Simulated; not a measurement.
# K2La2Ti2O7, a composed functional: a self-consistent calculation at fixed positions

Program: an electronic-structure code (development build), plane waves with its own PAW datasets. The cell is a crystal's, with a point defect. It was generated, and needn't be a real material.

## Input

Lengths are in Å, energies in eV and positions fractional. Keys for the starting density, mixing and convergence are left out.

```yaml
crystal:
  lattice:
    - [3.793901, 0.026035, -0.038454]
    - [0.026035, 3.718936, 0.001562]
    - [-0.134831, 0.005478, 13.152624]
  atoms:
    - { symbol: K, position: [0.2218, 0.247908, 0.586832] }
    - { symbol: K, position: [0.793203, 0.759737, 0.403048] }
    - { symbol: La, position: [0.220877, 0.241801, 0.89932] }
    - { symbol: La, position: [0.764545, 0.757474, 0.112485] }
    - { symbol: Ti, position: [0.759404, 0.714533, 0.740619] }
    - { symbol: Ti, position: [0.279947, 0.288054, 0.256055] }
    - { symbol: O, position: [0.728064, 0.235271, 0.771126] }
    - { symbol: O, position: [0.19919, 0.713977, 0.768703] }
    - { symbol: O, position: [0.216278, 0.738881, 0.212482] }
    - { symbol: O, position: [0.721446, 0.232089, 0.22981] }
    - { symbol: O, position: [0.735634, 0.751611, 0.609038] }
    - { symbol: O, position: [0.240065, 0.225616, 0.070911] }
    - { symbol: O, position: [0.748661, 0.756535, 0.921885] }
kpoints:
  mp_grid: { grid: [5, 5, 2], shift: [0.5, 0.5, 0.5] }
magnetization:
  spin_polarized: false
scf:
  occupations: { method: fermi_dirac }
  lower_state_search: "off"
hamiltonian:
  pseudopotentials: { kind: paw }
  xc: { exchange: b88, correlation: lda }
basis:
  ecutwfc: 420
```

## Result

- Free energy: -24912.1204 eV per cell, -1916.3170 eV per atom (its zero depends on the PAW datasets)
- Energy extrapolated to zero smearing: -24912.0674 eV per cell
- Valence electrons: 106
- k-points at the start of the run: 25
- Spin: not polarised

Electrons near each atom are the smooth valence density's integral over a sphere (radii in Å: K 1.40, La 1.40, Ti 1.40, O 0.95). The spheres may overlap, only waves up to 11 Å⁻¹ are summed, and the values aren't ionic charges.

| Atom | Electrons |
|---|---|
| K 1 | 7.93 |
| K 2 | 7.94 |
| La 3 | 8.33 |
| La 4 | 8.44 |
| Ti 5 | 12.96 |
| Ti 6 | 12.20 |
| O 7 | 5.85 |
| O 8 | 5.89 |
| O 9 | 5.92 |
| O 10 | 5.90 |
| O 11 | 5.77 |
| O 12 | 5.73 |
| O 13 | 5.69 |

Long-wave Fourier components of the smooth valence density, as its integral over the cell times exp(-iG·r), in electrons:

| h k l | d, Å | Re | Im |
|---|---|---|---|
| 0 0 1 | 13.151 | 10.2 | 3.12 |
| 0 0 2 | 6.575 | -24.5 | -6.85 |
| 0 0 3 | 4.383 | -5.74 | 4.83 |
| 1 0 0 | 3.793 | 3.98 | 5.28 |
| 0 1 0 | 3.719 | -2.30 | 4.94 |
| 1 0 -1 | 3.664 | 11.4 | -6.71 |
| 1 0 1 | 3.625 | -11.6 | -2.09 |
| 0 1 1 | 3.579 | -9.77 | -4.68 |
| 0 1 -1 | 3.577 | 11.8 | -2.55 |
| 1 0 -2 | 3.315 | 4.63 | -2.16 |
| 0 0 4 | 3.288 | 7.36 | 0.35 |
| 1 0 2 | 3.257 | -1.82 | -0.45 |
| 0 1 2 | 3.238 | 3.62 | -0.42 |
| 0 1 -2 | 3.235 | 5.90 | 0.11 |

This state isn't known to be the ground state.
